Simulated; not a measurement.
# Ti2F2S6, a composed functional: a self-consistent calculation at fixed positions

Program: an electronic-structure code (development build), plane waves with its own PAW datasets. The cell is a known structure type with other elements put in, then strained and with its atoms displaced. It was generated, and needn't be a real material.

## Input

Lengths are in Å, energies in eV and positions fractional. Keys for the starting density, mixing and convergence are left out.

```yaml
crystal:
  lattice:
    - [5.484943, 3.483446, -0.005481]
    - [5.535749, -3.564041, -0.007816]
    - [3.769729, -0.029291, -5.366238]
  atoms:
    - { symbol: Ti, position: [0.234294, 0.750233, 0.009071] }
    - { symbol: Ti, position: [0.746772, 0.245086, 0.006268] }
    - { symbol: F, position: [0.158091, 0.13653, 0.409204] }
    - { symbol: F, position: [0.85355, 0.846134, 0.579971] }
    - { symbol: S, position: [0.777424, 0.236518, 0.505504] }
    - { symbol: S, position: [0.22951, 0.778214, 0.489609] }
    - { symbol: S, position: [0.191762, 0.208592, 0.664615] }
    - { symbol: S, position: [0.791349, 0.81445, 0.32822] }
    - { symbol: S, position: [0.307991, 0.307742, 0.07033] }
    - { symbol: S, position: [0.670717, 0.70475, 0.938833] }
kpoints:
  mp_grid: { grid: [3, 3, 4], shift: [0.5, 0.5, 0.0] }
magnetization:
  spin_polarized: false
scf:
  occupations: { method: fermi_dirac }
  lower_state_search: "off"
hamiltonian:
  pseudopotentials: { kind: paw }
  xc: { exchange: b88, correlation: lyp }
basis:
  ecutwfc: 420
```

## Result

- Free energy: -12065.7072 eV per cell, -1206.5707 eV per atom (its zero depends on the PAW datasets)
- Energy extrapolated to zero smearing: -12065.5102 eV per cell
- Valence electrons: 74
- k-points at the start of the run: 19
- Spin: not polarised

Electrons near each atom are the smooth valence density's integral over a sphere (radii in Å: Ti 1.40, F 0.96, S 1.32). The spheres may overlap, only waves up to 11 Å⁻¹ are summed, and the values aren't ionic charges.

| Atom | Electrons |
|---|---|
| Ti 1 | 10.48 |
| Ti 2 | 10.48 |
| F 3 | 6.70 |
| F 4 | 6.67 |
| S 5 | 4.95 |
| S 6 | 4.98 |
| S 7 | 5.10 |
| S 8 | 5.16 |
| S 9 | 5.27 |
| S 10 | 5.17 |

Long-wave Fourier components of the smooth valence density, as its integral over the cell times exp(-iG·r), in electrons:

| h k l | d, Å | Re | Im |
|---|---|---|---|
| 0 1 0 | 5.582 | 9.38 | 0.26 |
| 1 0 0 | 5.520 | 8.42 | -0.29 |
| 0 0 1 | 5.362 | 3.49 | -1.75 |
| 1 1 1 | 5.243 | 12.3 | 0.81 |
| 0 1 1 | 4.822 | -11.7 | -0.86 |
| 1 0 1 | 4.778 | -13.0 | 0.20 |
| 1 1 0 | 4.505 | 10.2 | 0.70 |
| 1 -1 0 | 3.523 | 1.86 | -0.37 |
| 0 1 -1 | 3.320 | -7.79 | 0.57 |
| 1 0 -1 | 3.308 | -6.84 | -0.13 |
| 1 1 2 | 3.278 | 28.4 | 0.09 |
| 1 2 1 | 3.276 | 12.0 | 0.50 |
| 2 1 1 | 3.238 | 12.0 | 0.53 |
| 1 -1 -1 | 2.945 | -15.6 | 0.21 |

This state isn't known to be the ground state.
